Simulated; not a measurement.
# V2Si2Ho, r2SCAN: a self-consistent calculation at fixed positions

Program: an electronic-structure code (development build), plane waves with its own PAW datasets. The cell is a known structure type with other elements put in, at an estimated volume. It was generated, and needn't be a real material.

## Input

Lengths are in Å, energies in eV and positions fractional. Keys for the starting density, mixing and convergence are left out.

```yaml
crystal:
  lattice:
    - [0.0, 4.1382646, 0.0]
    - [4.1382646, 0.0, 0.0]
    - [2.0691323, 2.0691323, -4.96342538]
  atoms:
    - { symbol: V, position: [0.75, 0.25, 0.5] }
    - { symbol: V, position: [0.25, 0.75, 0.5] }
    - { symbol: Si, position: [0.372, 0.372, 0.256] }
    - { symbol: Si, position: [0.628, 0.628, 0.744] }
    - { symbol: Ho, position: [0.0, 0.0, 0.0] }
kpoints:
  mp_grid: { grid: [5, 5, 4], shift: [0.0, 0.0, 0.0] }
magnetization:
  spin_polarized: false
scf:
  occupations: { method: fermi_dirac }
hamiltonian:
  pseudopotentials: { kind: paw }
  xc: r2scan
basis:
  ecutwfc: 500
```

## Result

- Free energy: -18442.2543 eV per cell, -3688.4509 eV per atom (its zero depends on the PAW datasets)
- Energy extrapolated to zero smearing: -18442.0156 eV per cell
- Valence electrons: 55
- k-points at the start of the run: 33
- Spin: not polarised

Electrons near each atom are the smooth valence density's integral over a sphere (radii in Å: V 1.40, Si 1.40, Ho 1.40). The spheres may overlap, only waves up to 11 Å⁻¹ are summed, and the values aren't ionic charges.

| Atom | Electrons |
|---|---|
| V 1 | 12.45 |
| V 2 | 12.45 |
| Si 3 | 3.81 |
| Si 4 | 3.81 |
| Ho 5 | 18.87 |

Long-wave Fourier components of the smooth valence density, as its integral over the cell times exp(-iG·r), in electrons:

| h k l | d, Å | Re | Im |
|---|---|---|---|
| 0 0 1 | 4.963 | -4.62 | 0.00 |
| 0 1 0 | 3.820 | 13.0 | 0.00 |
| 0 1 1 | 3.820 | 13.0 | 0.00 |
| 1 0 0 | 3.820 | 13.0 | 0.00 |
| 1 0 1 | 3.820 | 13.0 | 0.00 |
| 1 1 1 | 2.926 | -0.98 | 0.00 |
| 1 -1 0 | 2.926 | -0.99 | 0.00 |
| 0 1 2 | 2.584 | 13.1 | 0.00 |
| 0 1 -1 | 2.584 | 13.1 | 0.00 |
| 1 0 2 | 2.584 | 13.1 | 0.00 |
| 1 0 -1 | 2.584 | 13.1 | 0.00 |
| 1 1 0 | 2.521 | 26.1 | 0.00 |
| 1 1 2 | 2.521 | 26.1 | 0.00 |
| 1 -1 1 | 2.521 | 26.1 | 0.00 |

This state isn't known to be the ground state.
